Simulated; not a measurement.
# CsAgF3, a composed functional: a self-consistent calculation at fixed positions

Program: an electronic-structure code (development build), plane waves with its own PAW datasets. The cell is a known structure type with other elements put in, at an estimated volume, with no exact symmetry. It was generated, and needn't be a real material.

## Input

Lengths are in Å, energies in eV and positions fractional. Keys for the starting density, mixing and convergence are left out.

```yaml
crystal:
  lattice:
    - [4.31894512, -0.07046236, 0.0147454]
    - [-0.07046236, 4.24054978, -0.09740618]
    - [0.0147454, -0.09740618, 4.301431]
  atoms:
    - { symbol: Cs, position: [0.961857, 0.967126, 0.984881] }
    - { symbol: Ag, position: [0.536235, 0.46729, 0.475541] }
    - { symbol: F, position: [0.002963, 0.490921, 0.502968] }
    - { symbol: F, position: [0.521782, 0.98047, 0.483762] }
    - { symbol: F, position: [0.476441, 0.494985, 0.977735] }
kpoints:
  mp_grid: { grid: [4, 4, 4], shift: [0.5, 0.0, 0.5] }
magnetization:
  spin_polarized: false
scf:
  occupations: { method: gaussian, width: 0.2134 }
  lower_state_search: "off"
hamiltonian:
  pseudopotentials: { kind: paw }
  xc: { exchange: { b88: 0.34, slater: 0.66 }, correlation: pbe }
basis:
  ecutwfc: 420
```

## Result

- Free energy: -15381.5365 eV per cell, -3076.3073 eV per atom (its zero depends on the PAW datasets)
- Energy extrapolated to zero smearing: -15381.5124 eV per cell
- Valence electrons: 49
- k-points at the start of the run: 32
- Spin: not polarised

Electrons near each atom are the smooth valence density's integral over a sphere (radii in Å: Cs 1.40, Ag 1.40, F 0.96). The spheres may overlap, only waves up to 11 Å⁻¹ are summed, and the values aren't ionic charges.

| Atom | Electrons |
|---|---|
| Cs 1 | 6.71 |
| Ag 2 | 18.16 |
| F 3 | 6.66 |
| F 4 | 6.67 |
| F 5 | 6.64 |

Long-wave Fourier components of the smooth valence density, as its integral over the cell times exp(-iG·r), in electrons:

| h k l | d, Å | Re | Im |
|---|---|---|---|
| 1 0 0 | 4.317 | -16.0 | 4.46 |
| 0 0 1 | 4.298 | -16.2 | -1.49 |
| 0 1 0 | 4.236 | -16.1 | -1.83 |
| 0 1 -1 | 3.088 | 10.3 | 1.91 |
| 1 -1 0 | 3.074 | 9.31 | -2.76 |
| 1 0 1 | 3.055 | 10.3 | -1.48 |
| 1 0 -1 | 3.037 | 9.08 | -5.61 |
| 1 1 0 | 2.975 | 9.57 | 1.82 |
| 0 1 1 | 2.951 | 9.11 | 3.27 |
| 1 -1 1 | 2.545 | 5.89 | 3.30 |
| 1 1 -1 | 2.479 | 5.55 | 2.41 |
| 1 -1 -1 | 2.458 | 6.94 | 3.71 |
| 1 1 1 | 2.415 | 4.94 | 1.45 |
| 2 0 0 | 2.159 | 21.7 | -3.71 |

This state isn't known to be the ground state.
